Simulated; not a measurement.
# Br2Li2O4H8, RPBE: a self-consistent calculation at fixed positions

Program: an electronic-structure code (development build), plane waves with its own PAW datasets. The cell is strained, with displaced atoms. It was generated, and needn't be a real material.

## Input

Lengths are in Å, energies in eV and positions fractional. Keys for the starting density, mixing and convergence are left out.

```yaml
crystal:
  lattice:
    - [5.339655, 0.008543, -0.026614]
    - [2.675114, 6.094343, 0.081075]
    - [0.868871, 2.933655, 5.959803]
  atoms:
    - { symbol: Br, position: [0.240833, 0.128421, 0.229509] }
    - { symbol: Br, position: [0.743315, 0.879274, 0.765837] }
    - { symbol: Li, position: [0.310559, 0.378439, 0.476427] }
    - { symbol: Li, position: [0.698, 0.609529, 0.52416] }
    - { symbol: O, position: [0.980709, 0.724715, 0.291498] }
    - { symbol: O, position: [0.018385, 0.280036, 0.703943] }
    - { symbol: O, position: [0.60879, 0.502531, 0.276179] }
    - { symbol: O, position: [0.394775, 0.518496, 0.703047] }
    - { symbol: H, position: [0.969897, 0.850778, 0.315115] }
    - { symbol: H, position: [0.034707, 0.134737, 0.6844] }
    - { symbol: H, position: [0.797645, 0.381908, 0.298358] }
    - { symbol: H, position: [0.19041, 0.638963, 0.688603] }
    - { symbol: H, position: [0.591651, 0.621008, 0.141534] }
    - { symbol: H, position: [0.403581, 0.376543, 0.865777] }
    - { symbol: H, position: [0.968383, 0.775026, 0.128564] }
    - { symbol: H, position: [0.027584, 0.227215, 0.866889] }
kpoints:
  mp_grid: { grid: [4, 4, 3], shift: [0.5, 0.5, 0.0] }
magnetization:
  spin_polarized: false
scf:
  occupations: { method: cold, width: 0.1437 }
  lower_state_search: "off"
hamiltonian:
  pseudopotentials: { kind: paw }
  xc: rpbe
basis:
  ecutwfc: 420
```

## Result

- Free energy: -8402.3269 eV per cell, -525.1454 eV per atom (its zero depends on the PAW datasets)
- Energy extrapolated to zero smearing: -8402.3269 eV per cell
- Valence electrons: 52
- k-points at the start of the run: 24
- Spin: not polarised

Electrons near each atom are the smooth valence density's integral over a sphere (radii in Å: Br 1.40, Li 1.40, O 0.95, H 0.66). The spheres may overlap, only waves up to 11 Å⁻¹ are summed, and the values aren't ionic charges.

| Atom | Electrons |
|---|---|
| Br 1 | 6.11 |
| Br 2 | 6.11 |
| Li 3 | 2.79 |
| Li 4 | 2.95 |
| O 5 | 6.08 |
| O 6 | 5.99 |
| O 7 | 6.12 |
| O 8 | 5.89 |
| H 9 | 1.24 |
| H 10 | 0.96 |
| H 11 | 1.03 |
| H 12 | 0.88 |
| H 13 | 1.37 |
| H 14 | 0.86 |
| H 15 | 1.00 |
| H 16 | 1.01 |

Long-wave Fourier components of the smooth valence density, as its integral over the cell times exp(-iG·r), in electrons:

| h k l | d, Å | Re | Im |
|---|---|---|---|
| 0 0 1 | 5.918 | -8.29 | -0.23 |
| 0 1 0 | 5.424 | -9.87 | 0.55 |
| 0 1 1 | 5.408 | 10.7 | 0.22 |
| 1 0 0 | 4.872 | 2.75 | 0.18 |
| 1 1 0 | 4.641 | -1.45 | -0.83 |
| 1 1 1 | 4.392 | -3.10 | -0.14 |
| 1 0 -1 | 3.909 | -0.34 | 0.59 |
| 1 0 1 | 3.630 | 0.87 | -0.02 |
| 0 1 -1 | 3.317 | 0.81 | -0.40 |
| 0 1 2 | 3.306 | -0.79 | 0.34 |
| 1 2 1 | 3.231 | 2.54 | -0.60 |
| 1 1 -1 | 3.193 | 0.33 | -0.26 |
| 1 -1 -1 | 3.150 | 17.5 | 0.59 |
| 1 -1 0 | 3.074 | 15.2 | 0.33 |

This state isn't known to be the ground state.
